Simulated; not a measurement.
# Ru2Zn6, r2SCAN: a self-consistent calculation at fixed positions

Program: an electronic-structure code (development build), plane waves with its own PAW datasets. The cell matches entry 7007706 of the Crystallography Open Database, at 1.047 times its volume per atom.

## Input

Lengths are in Å, energies in eV and positions fractional. Keys for the starting density, mixing and convergence are left out.

```yaml
crystal:
  lattice:
    - [-1.91317311, 1.91317311, 7.89385725]
    - [1.91317311, -1.91317311, 7.89385725]
    - [1.91317311, 1.91317311, -7.89385725]
  atoms:
    - { symbol: Ru, position: [0.11755, 0.11755, 0.0] }
    - { symbol: Ru, position: [0.88245, 0.88245, 0.0] }
    - { symbol: Zn, position: [0.5, 0.0, 0.5] }
    - { symbol: Zn, position: [0.0, 0.5, 0.5] }
    - { symbol: Zn, position: [0.75, 0.25, 0.5] }
    - { symbol: Zn, position: [0.25, 0.75, 0.5] }
    - { symbol: Zn, position: [0.62872, 0.62872, 0.0] }
    - { symbol: Zn, position: [0.37128, 0.37128, 0.0] }
kpoints:
  mp_grid: { grid: [5, 5, 7], shift: [0.0, 0.0, 0.5] }
magnetization:
  spin_polarized: false
scf:
  occupations: { method: fermi_dirac }
  lower_state_search: "off"
hamiltonian:
  pseudopotentials: { kind: paw }
  xc: r2scan
basis:
  ecutwfc: 500
```

## Result

- Free energy: -31736.5774 eV per cell, -3967.0722 eV per atom (its zero depends on the PAW datasets)
- Energy extrapolated to zero smearing: -31736.5172 eV per cell
- Valence electrons: 104
- k-points at the start of the run: 54
- Spin: not polarised

Electrons near each atom are the smooth valence density's integral over a sphere (radii in Å: Ru 1.40, Zn 1.40). The spheres may overlap, only waves up to 11 Å⁻¹ are summed, and the values aren't ionic charges.

| Atom | Electrons |
|---|---|
| Ru 1 | 15.11 |
| Ru 2 | 15.11 |
| Zn 3 | 11.54 |
| Zn 4 | 11.54 |
| Zn 5 | 11.43 |
| Zn 6 | 11.43 |
| Zn 7 | 11.42 |
| Zn 8 | 11.42 |

Long-wave Fourier components of the smooth valence density, as the integral over the cell of the density times exp(-iG·r), in electrons:

| h k l | d, Å | Re | Im |
|---|---|---|---|
| 1 1 -1 | 7.894 | 1.69 | 0.00 |
| 2 2 -2 | 3.947 | -4.07 | 0.00 |
| 0 1 0 | 3.719 | 4.05 | 0.00 |
| 0 1 -1 | 3.719 | 4.05 | 0.00 |
| 1 0 0 | 3.719 | 4.05 | 0.00 |
| 1 0 -1 | 3.719 | 4.05 | 0.00 |
| 1 2 -2 | 3.095 | 1.01 | 0.00 |
| 1 2 -1 | 3.095 | 1.01 | 0.00 |
| 2 1 -2 | 3.095 | 1.01 | 0.00 |
| 2 1 -1 | 3.095 | 1.01 | 0.00 |
| 1 -1 0 | 2.706 | 1.46 | 0.00 |
| 0 0 1 | 2.706 | 1.46 | 0.00 |
| 3 3 -3 | 2.631 | -2.55 | 0.00 |
| 0 2 -1 | 2.559 | 0.77 | 0.00 |

This state isn't known to be the ground state.
